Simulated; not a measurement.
# NiMn3N, ωPBEh: a self-consistent calculation at fixed positions

Program: an electronic-structure code (development build), plane waves with its own PAW datasets. The cell is strained, with displaced atoms. It was generated, and needn't be a real material.

## Input

Lengths are in Å, energies in eV and positions fractional. Keys for the starting density, mixing and convergence are left out.

```yaml
crystal:
  lattice:
    - [3.798384, 0.003388, -0.020481]
    - [0.003388, 3.788783, -0.008116]
    - [-0.020481, -0.008116, 3.758717]
  atoms:
    - { symbol: Ni, position: [0.991235, 0.010083, 0.017486], spin: 2.0 }
    - { symbol: Mn, position: [0.005609, 0.498989, 0.475456], spin: -4.5 }
    - { symbol: Mn, position: [0.491621, 0.983329, 0.49233], spin: 4.5 }
    - { symbol: Mn, position: [0.500166, 0.536478, 0.982452], spin: -4.5 }
    - { symbol: "N", position: [0.482395, 0.495865, 0.503935], spin: 0.0 }
kpoints:
  mp_grid: { grid: [5, 5, 5], shift: [0, 0, 0] }
magnetization:
  spin_polarized: true
scf:
  occupations: { method: fermi_dirac }
hamiltonian:
  pseudopotentials: { kind: paw }
  xc: wpbeh
basis:
  ecutwfc: 420
```

## Result

- Free energy: -17918.4966 eV per cell, -3583.6993 eV per atom (its zero depends on the PAW datasets)
- Energy extrapolated to zero smearing: -17918.4726 eV per cell
- Valence electrons: 68
- k-points at the start of the run: 63
- Spin: collinear
- Total spin moment of the cell: about -3.7 μB

Electrons near each atom are the smooth valence density's integral over a sphere (radii in Å: Ni 1.38, Mn 1.40, N 1.02). The spheres may overlap, only waves up to 11 Å⁻¹ are summed, and the values aren't ionic charges. The spin moments are the program's own, from other spheres that don't overlap.

| Atom | Electrons | Spin moment, μB |
|---|---|---|
| Ni 1 | 17.85 | -0.30 |
| Mn 2 | 15.19 | -3.08 |
| Mn 3 | 15.19 | 3.14 |
| Mn 4 | 15.26 | -3.05 |
| N 5 | 5.49 | 0.02 |

Long-wave Fourier components of the smooth valence density, as the integral over the cell of the density times exp(-iG·r), in electrons:

| h k l | d, Å | Re | Im |
|---|---|---|---|
| 1 0 0 | 3.798 | -0.50 | -0.63 |
| 0 1 0 | 3.789 | -0.34 | 2.78 |
| 0 0 1 | 3.759 | -0.49 | -2.63 |
| 1 0 -1 | 2.686 | 6.39 | 5.53 |
| 1 1 0 | 2.685 | 6.22 | -3.11 |
| 1 -1 0 | 2.680 | 6.04 | 4.90 |
| 0 1 -1 | 2.674 | 6.80 | 2.03 |
| 0 1 1 | 2.663 | 6.20 | -1.03 |
| 1 0 1 | 2.657 | 6.37 | -1.67 |
| 1 1 -1 | 2.196 | 32.7 | -2.60 |
| 1 -1 -1 | 2.187 | 32.7 | 0.81 |
| 1 -1 1 | 2.177 | 32.7 | 3.52 |
| 1 1 1 | 2.174 | 32.8 | 0.11 |
| 2 0 0 | 1.899 | 33.2 | 1.77 |

This state isn't known to be the ground state.
